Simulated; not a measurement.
# Mo, PBE: a self-consistent calculation at fixed positions

Program: an electronic-structure code (development build), plane waves with its own PAW datasets. The cell is a known structure type with other elements put in, then strained and with its atoms displaced. It was generated, and needn't be a real material.

## Input

Lengths are in Å, energies in eV and positions fractional. Keys for the starting density, mixing and convergence are left out.

```yaml
crystal:
  lattice:
    - [0.022206, 2.016575, 2.082523]
    - [2.01076, 0.002484, 2.102245]
    - [1.995199, 2.020736, 0.018045]
  atoms:
    - { symbol: Mo, position: [0.976063, 0.062874, 0.008531] }
kpoints:
  mp_grid: { grid: [8, 8, 8], shift: [0.5, 0.5, 0.5] }
magnetization:
  spin_polarized: false
scf:
  occupations: { method: fermi_dirac }
  lower_state_search: "off"
hamiltonian:
  pseudopotentials: { kind: paw }
  xc: pbe
basis:
  ecutwfc: 420
```

## Result

- Free energy: -4955.6080 eV per cell, -4955.6080 eV per atom (its zero depends on the PAW datasets)
- Energy extrapolated to zero smearing: -4955.5854 eV per cell
- Valence electrons: 14
- k-points at the start of the run: 256
- Spin: not polarised

Electrons near each atom are the smooth valence density's integral over a sphere (radii in Å: Mo 1.40). The spheres may overlap, only waves up to 11 Å⁻¹ are summed, and the values aren't ionic charges.

| Atom | Electrons |
|---|---|
| Mo 1 | 12.70 |

Long-wave Fourier components of the smooth valence density, as its integral over the cell times exp(-iG·r), in electrons:

| h k l | d, Å | Re | Im |
|---|---|---|---|
| 1 1 1 | 2.360 | 5.44 | -1.67 |
| 0 1 0 | 2.356 | 5.23 | -2.18 |
| 0 0 1 | 2.333 | 5.56 | -0.30 |
| 1 0 0 | 2.326 | 5.48 | 0.83 |
| 1 1 0 | 2.083 | 4.49 | -1.12 |
| 1 0 1 | 2.017 | 4.34 | 0.42 |
| 0 1 1 | 1.992 | 3.83 | -1.85 |
| 1 2 1 | 1.453 | 1.57 | -1.31 |
| 0 1 -1 | 1.450 | 1.91 | -0.68 |
| 2 1 1 | 1.449 | 2.00 | -0.30 |
| 1 0 -1 | 1.426 | 1.89 | 0.39 |
| 1 1 2 | 1.420 | 1.80 | -0.66 |
| 1 -1 0 | 1.415 | 1.62 | 0.99 |
| 2 2 1 | 1.254 | 0.94 | -0.57 |

This state isn't known to be the ground state.
